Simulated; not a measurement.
# Ni4S4Sb4, r2SCAN: a self-consistent calculation at fixed positions

Program: an electronic-structure code (development build), plane waves with its own PAW datasets. The cell is strained, with displaced atoms. It was generated, and needn't be a real material.

## Input

Lengths are in Å, energies in eV and positions fractional. Keys for the starting density, mixing and convergence are left out.

```yaml
crystal:
  lattice:
    - [5.668307, 0.305463, -0.063137]
    - [0.305463, 5.655954, -0.030578]
    - [-0.063137, -0.030578, 6.004972]
  atoms:
    - { symbol: Ni, position: [0.987324, 0.97063, 0.967674] }
    - { symbol: Ni, position: [0.518307, 0.020534, 0.460477] }
    - { symbol: Ni, position: [0.473011, 0.518594, 0.0302] }
    - { symbol: Ni, position: [0.019486, 0.474751, 0.521748] }
    - { symbol: S, position: [0.38718, 0.380909, 0.383871] }
    - { symbol: S, position: [0.107713, 0.617802, 0.892698] }
    - { symbol: S, position: [0.892167, 0.102215, 0.616301] }
    - { symbol: S, position: [0.622473, 0.894319, 0.111976] }
    - { symbol: Sb, position: [0.629541, 0.634574, 0.617694] }
    - { symbol: Sb, position: [0.875897, 0.36753, 0.119655] }
    - { symbol: Sb, position: [0.117434, 0.878854, 0.379813] }
    - { symbol: Sb, position: [0.386532, 0.123171, 0.874502] }
kpoints:
  mp_grid: { grid: [3, 3, 3], shift: [0.5, 0.0, 0.0] }
magnetization:
  spin_polarized: false
scf:
  occupations: { method: gaussian, width: 0.0238 }
  lower_state_search: "off"
hamiltonian:
  pseudopotentials: { kind: paw }
  xc: r2scan
basis:
  ecutwfc: 500
```

## Result

- Free energy: -53002.8218 eV per cell, -4416.9018 eV per atom (its zero depends on the PAW datasets)
- Energy extrapolated to zero smearing: -53002.8218 eV per cell
- Valence electrons: 156
- k-points at the start of the run: 14
- Spin: not polarised

Electrons near each atom are the smooth valence density's integral over a sphere (radii in Å: Ni 1.38, S 1.32, Sb 1.40). The spheres may overlap, only waves up to 11 Å⁻¹ are summed, and the values aren't ionic charges.

| Atom | Electrons |
|---|---|
| Ni 1 | 18.30 |
| Ni 2 | 18.24 |
| Ni 3 | 18.06 |
| Ni 4 | 18.04 |
| S 5 | 5.62 |
| S 6 | 5.68 |
| S 7 | 5.69 |
| S 8 | 5.66 |
| Sb 9 | 13.27 |
| Sb 10 | 13.27 |
| Sb 11 | 13.35 |
| Sb 12 | 13.31 |

Long-wave Fourier components of the smooth valence density, as its integral over the cell times exp(-iG·r), in electrons:

| h k l | d, Å | Re | Im |
|---|---|---|---|
| 0 0 1 | 6.004 | -0.12 | -1.53 |
| 1 0 0 | 5.643 | 0.64 | -0.09 |
| 0 1 0 | 5.631 | 1.71 | 0.27 |
| 1 1 0 | 4.219 | -0.74 | -4.89 |
| 1 0 -1 | 4.155 | -0.34 | 1.55 |
| 0 1 -1 | 4.125 | 0.81 | -7.16 |
| 0 1 1 | 4.089 | -1.40 | -5.99 |
| 1 0 1 | 4.070 | -0.67 | -3.36 |
| 1 -1 0 | 3.788 | 0.18 | -6.87 |
| 1 1 -1 | 3.488 | 37.3 | 11.6 |
| 1 1 1 | 3.417 | 37.6 | -7.10 |
| 1 -1 -1 | 3.215 | 33.3 | -11.4 |
| 1 -1 1 | 3.192 | 35.0 | 9.76 |
| 0 0 2 | 3.002 | 54.0 | 3.15 |

This state isn't known to be the ground state.
